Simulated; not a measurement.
# CB2TbNi2, r2SCAN: a self-consistent calculation at fixed positions

Program: an electronic-structure code (development build), plane waves with its own PAW datasets. The cell is a slab in vacuum. It was generated, and needn't be a real material.

## Input

Lengths are in Å, energies in eV and positions fractional. Keys for the starting density, mixing and convergence are left out.

```yaml
crystal:
  lattice:
    - [3.60019, 0.0, 0.0]
    - [0.008466, -3.58629, 0.0]
    - [0.0, 0.0, 13.556002]
  atoms:
    - { symbol: C, position: [0.071198, 0.016792, 0.054094] }
    - { symbol: B, position: [0.566333, 0.543106, 0.335514] }
    - { symbol: B, position: [0.048863, 0.027845, 0.17516] }
    - { symbol: Tb, position: [0.573813, 0.538567, 0.047403], spin: 6.0 }
    - { symbol: Ni, position: [0.540758, 0.015847, 0.245153], spin: 2.0 }
    - { symbol: Ni, position: [0.047712, 0.522287, 0.260952], spin: 2.0 }
kpoints:
  mp_grid: { grid: [5, 5, 1], shift: [0.0, 0.0, 0.0] }
magnetization:
  spin_polarized: true
scf:
  occupations: { method: fermi_dirac }
hamiltonian:
  pseudopotentials: { kind: paw }
  xc: r2scan
basis:
  ecutwfc: 500
```

## Result

- Free energy: -22211.0589 eV per cell, -3701.8432 eV per atom (its zero depends on the PAW datasets)
- Energy extrapolated to zero smearing: -22211.0162 eV per cell
- Valence electrons: 65
- k-points at the start of the run: 13
- Spin: collinear
- Total spin moment of the cell: about 6.6 μB

Electrons near each atom are the smooth valence density's integral over a sphere (radii in Å: C 1.06, B 1.15, Tb 1.40, Ni 1.38). The spheres may overlap, only waves up to 11 Å⁻¹ are summed, and the values aren't ionic charges. The spin moments are the program's own, from other spheres that don't overlap.

| Atom | Electrons | Spin moment, μB |
|---|---|---|
| C 1 | 3.75 | -0.02 |
| B 2 | 2.49 | 0.10 |
| B 3 | 3.09 | 0.00 |
| Tb 4 | 16.71 | 5.94 |
| Ni 5 | 18.04 | 0.11 |
| Ni 6 | 17.99 | 0.13 |

Long-wave Fourier components of the smooth valence density, as its integral over the cell times exp(-iG·r), in electrons:

| h k l | d, Å | Re | Im |
|---|---|---|---|
| 0 0 1 | 13.556 | 20.4 | -47.2 |
| 0 0 2 | 6.778 | -19.6 | -10.4 |
| 0 0 3 | 4.519 | 12.8 | 16.9 |
| 1 0 0 | 3.600 | -8.88 | 4.02 |
| 0 1 0 | 3.586 | -9.34 | 3.52 |
| 1 0 1 | 3.480 | -7.55 | 6.68 |
| 1 0 -1 | 3.480 | -9.15 | 1.55 |
| 0 1 1 | 3.467 | -4.63 | 4.59 |
| 0 1 -1 | 3.467 | -7.64 | -0.37 |
| 0 0 4 | 3.389 | 32.1 | -16.4 |
| 1 0 2 | 3.179 | -4.58 | 9.15 |
| 1 0 -2 | 3.179 | -9.19 | -1.06 |
| 0 1 2 | 3.170 | -7.29 | 1.53 |
| 0 1 -2 | 3.170 | -8.49 | 1.59 |

This state isn't known to be the ground state. An open f shell has many self-consistent states, and a run often ends in a higher one.
